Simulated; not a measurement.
# Nb3Mn3Si3, PBE: a self-consistent calculation at fixed positions

Program: an electronic-structure code (development build), plane waves with its own PAW datasets. The cell is a slab in vacuum. It was generated, and needn't be a real material.

## Input

Lengths are in Å, energies in eV and positions fractional. Keys for the starting density, mixing and convergence are left out.

```yaml
crystal:
  lattice:
    - [3.653565, 0.0, 0.0]
    - [-0.022354, -6.472456, 0.0]
    - [0.0, 0.0, 15.166131]
  atoms:
    - { symbol: Nb, position: [0.49737, 0.898825, 0.077332] }
    - { symbol: Nb, position: [0.488408, 0.419188, 0.012107] }
    - { symbol: Nb, position: [0.452389, 0.256358, 0.232297] }
    - { symbol: Mn, position: [0.039019, 0.570979, 0.322246] }
    - { symbol: Mn, position: [0.047035, 0.565925, 0.142791] }
    - { symbol: Mn, position: [0.970483, 0.913649, 0.229698] }
    - { symbol: Si, position: [0.971661, 0.179869, 0.352747] }
    - { symbol: Si, position: [0.001543, 0.188767, 0.092372] }
    - { symbol: Si, position: [0.54534, 0.695499, 0.22034] }
kpoints:
  mp_grid: { grid: [5, 3, 1], shift: [0.5, 0.0, 0.0] }
magnetization:
  spin_polarized: false
scf:
  occupations: { method: fermi_dirac }
  lower_state_search: "off"
hamiltonian:
  pseudopotentials: { kind: paw }
  xc: pbe
basis:
  ecutwfc: 420
```

## Result

- Free energy: -27254.3158 eV per cell, -3028.2573 eV per atom (its zero depends on the PAW datasets)
- Energy extrapolated to zero smearing: -27254.0752 eV per cell
- Valence electrons: 96
- k-points at the start of the run: 8
- Spin: not polarised

Electrons near each atom are the smooth valence density's integral over a sphere (radii in Å: Nb 1.40, Mn 1.40, Si 1.40). The spheres may overlap, only waves up to 11 Å⁻¹ are summed, and the values aren't ionic charges.

| Atom | Electrons |
|---|---|
| Nb 1 | 11.19 |
| Nb 2 | 11.09 |
| Nb 3 | 11.20 |
| Mn 4 | 14.26 |
| Mn 5 | 14.76 |
| Mn 6 | 14.84 |
| Si 7 | 3.17 |
| Si 8 | 3.60 |
| Si 9 | 4.08 |

Long-wave Fourier components of the smooth valence density, as the integral over the cell of the density times exp(-iG·r), in electrons:

| h k l | d, Å | Re | Im |
|---|---|---|---|
| 0 0 1 | 15.166 | 31.3 | -67.7 |
| 0 0 2 | 7.583 | -21.4 | -21.3 |
| 0 1 0 | 6.473 | -12.8 | 5.91 |
| 0 1 1 | 5.953 | 4.68 | 6.54 |
| 0 1 -1 | 5.953 | -10.0 | -4.73 |
| 0 0 3 | 5.055 | 4.31 | 4.95 |
| 0 1 2 | 4.923 | 1.53 | -10.4 |
| 0 1 -2 | 4.923 | -8.98 | -0.45 |
| 0 1 3 | 3.984 | -6.59 | 0.25 |
| 0 1 -3 | 3.984 | -13.7 | -9.80 |
| 0 0 4 | 3.792 | 8.06 | -8.81 |
| 1 0 0 | 3.654 | 11.5 | -6.40 |
| 1 0 1 | 3.552 | -16.7 | -19.9 |
| 1 0 -1 | 3.552 | -7.10 | 16.5 |

This state isn't known to be the ground state. Spin polarisation was switched off, and a magnetic state may lie much lower.
